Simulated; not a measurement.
# Er6Rh2, a composed functional: a self-consistent calculation at fixed positions

Program: an electronic-structure code (development build), plane waves with its own PAW datasets. The cell is a known structure type with other elements put in, at an estimated volume. It was generated, and needn't be a real material.

## Input

Lengths are in Å, energies in eV and positions fractional. Keys for the starting density, mixing and convergence are left out.

```yaml
crystal:
  lattice:
    - [5.877289, 0.0, 0.0]
    - [0.0, 5.877289, 0.0]
    - [0.0, 0.0, 5.877289]
  atoms:
    - { symbol: Er, position: [0.25, 0.0, 0.5] }
    - { symbol: Er, position: [0.5, 0.75, 0.0] }
    - { symbol: Er, position: [0.75, 0.0, 0.5] }
    - { symbol: Er, position: [0.5, 0.25, 0.0] }
    - { symbol: Er, position: [0.0, 0.5, 0.75] }
    - { symbol: Er, position: [0.0, 0.5, 0.25] }
    - { symbol: Rh, position: [0.0, 0.0, 0.0] }
    - { symbol: Rh, position: [0.5, 0.5, 0.5] }
kpoints:
  mp_grid: { grid: [3, 3, 3], shift: [0.5, 0.5, 0.5] }
magnetization:
  spin_polarized: false
scf:
  occupations: { method: gaussian, width: 0.027 }
hamiltonian:
  pseudopotentials: { kind: paw }
  xc: { exchange: r2scan, correlation: pbesol }
basis:
  ecutwfc: 500
```

## Result

- Free energy: -85492.7405 eV per cell, -10686.5926 eV per atom (its zero depends on the PAW datasets)
- Energy extrapolated to zero smearing: -85492.7097 eV per cell
- Valence electrons: 166
- k-points at the start of the run: 14 (the crystal's symmetry wasn't imposed)
- Spin: not polarised

Electrons near each atom are the smooth valence density's integral over a sphere (radii in Å: Er 1.40, Rh 1.40). The spheres may overlap, only waves up to 11 Å⁻¹ are summed, and the values aren't ionic charges.

| Atom | Electrons |
|---|---|
| Er 1 | 20.05 |
| Er 2 | 20.05 |
| Er 3 | 20.05 |
| Er 4 | 20.05 |
| Er 5 | 20.05 |
| Er 6 | 20.05 |
| Rh 7 | 16.08 |
| Rh 8 | 16.08 |

Long-wave Fourier components of the smooth valence density, as the integral over the cell of the density times exp(-iG·r), in electrons:

| h k l | d, Å | Re | Im |
|---|---|---|---|
| 0 1 1 | 4.156 | -7.78 | -0.01 |
| 0 1 -1 | 4.156 | -7.79 | 0.00 |
| 1 0 1 | 4.156 | -7.76 | 0.01 |
| 1 0 -1 | 4.156 | -7.76 | -0.01 |
| 1 1 0 | 4.156 | -7.76 | 0.01 |
| 1 -1 0 | 4.156 | -7.76 | -0.01 |
| 0 0 2 | 2.939 | 49.9 | -0.01 |
| 0 2 0 | 2.939 | 49.9 | -0.01 |
| 2 0 0 | 2.939 | 50.0 | 0.00 |
| 0 1 2 | 2.628 | 52.9 | 0.06 |
| 0 1 -2 | 2.628 | 52.9 | -0.01 |
| 0 2 1 | 2.628 | -52.9 | -0.06 |
| 0 2 -1 | 2.628 | -52.9 | -0.01 |
| 1 0 2 | 2.628 | -53.0 | 0.04 |

This state isn't known to be the ground state. Spin polarisation was switched off, and a magnetic state may lie much lower.
